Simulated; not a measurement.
# HoTi, r2SCAN: a self-consistent calculation at fixed positions

Program: an electronic-structure code (development build), plane waves with its own PAW datasets. The cell is a known structure type with other elements put in, at an estimated volume. It was generated, and needn't be a real material.

## Input

Lengths are in Å, energies in eV and positions fractional. Keys for the starting density, mixing and convergence are left out.

```yaml
crystal:
  lattice:
    - [3.44880924, 0.0, 0.0]
    - [0.0, 3.44880924, 0.0]
    - [0.0, 0.0, 3.44880924]
  atoms:
    - { symbol: Ho, position: [0.5, 0.5, 0.5] }
    - { symbol: Ti, position: [0.0, 0.0, 0.0] }
kpoints:
  mp_grid: { grid: [5, 5, 5], shift: [0.5, 0.5, 0.5] }
magnetization:
  spin_polarized: false
scf:
  occupations: { method: fermi_dirac }
  lower_state_search: standard
hamiltonian:
  pseudopotentials: { kind: paw }
  xc: r2scan
basis:
  ecutwfc: 500
```

## Result

- Free energy: -13831.4983 eV per cell, -6915.7491 eV per atom (its zero depends on the PAW datasets)
- Energy extrapolated to zero smearing: -13831.3273 eV per cell
- Valence electrons: 33
- k-points at the start of the run: 63 (the crystal's symmetry wasn't imposed)
- Spin: not polarised

Electrons near each atom are the smooth valence density's integral over a sphere (radii in Å: Ho 1.40, Ti 1.40). The spheres may overlap, only waves up to 11 Å⁻¹ are summed, and the values aren't ionic charges.

| Atom | Electrons |
|---|---|
| Ho 1 | 19.20 |
| Ti 2 | 10.84 |

Long-wave Fourier components of the smooth valence density, as its integral over the cell times exp(-iG·r), in electrons:

| h k l | d, Å | Re | Im |
|---|---|---|---|
| 0 0 1 | 3.449 | -6.74 | 0.00 |
| 0 1 0 | 3.449 | -6.74 | 0.00 |
| 1 0 0 | 3.449 | -6.74 | 0.00 |
| 0 1 1 | 2.439 | 17.5 | 0.00 |
| 0 1 -1 | 2.439 | 17.5 | 0.00 |
| 1 0 1 | 2.439 | 17.5 | 0.00 |
| 1 0 -1 | 2.439 | 17.5 | 0.00 |
| 1 1 0 | 2.439 | 17.5 | 0.00 |
| 1 -1 0 | 2.439 | 17.5 | 0.00 |
| 1 1 1 | 1.991 | -4.60 | 0.00 |
| 1 1 -1 | 1.991 | -4.60 | 0.00 |
| 1 -1 1 | 1.991 | -4.60 | 0.00 |
| 1 -1 -1 | 1.991 | -4.60 | 0.00 |
| 0 0 2 | 1.724 | 11.7 | 0.00 |

This state isn't known to be the ground state.
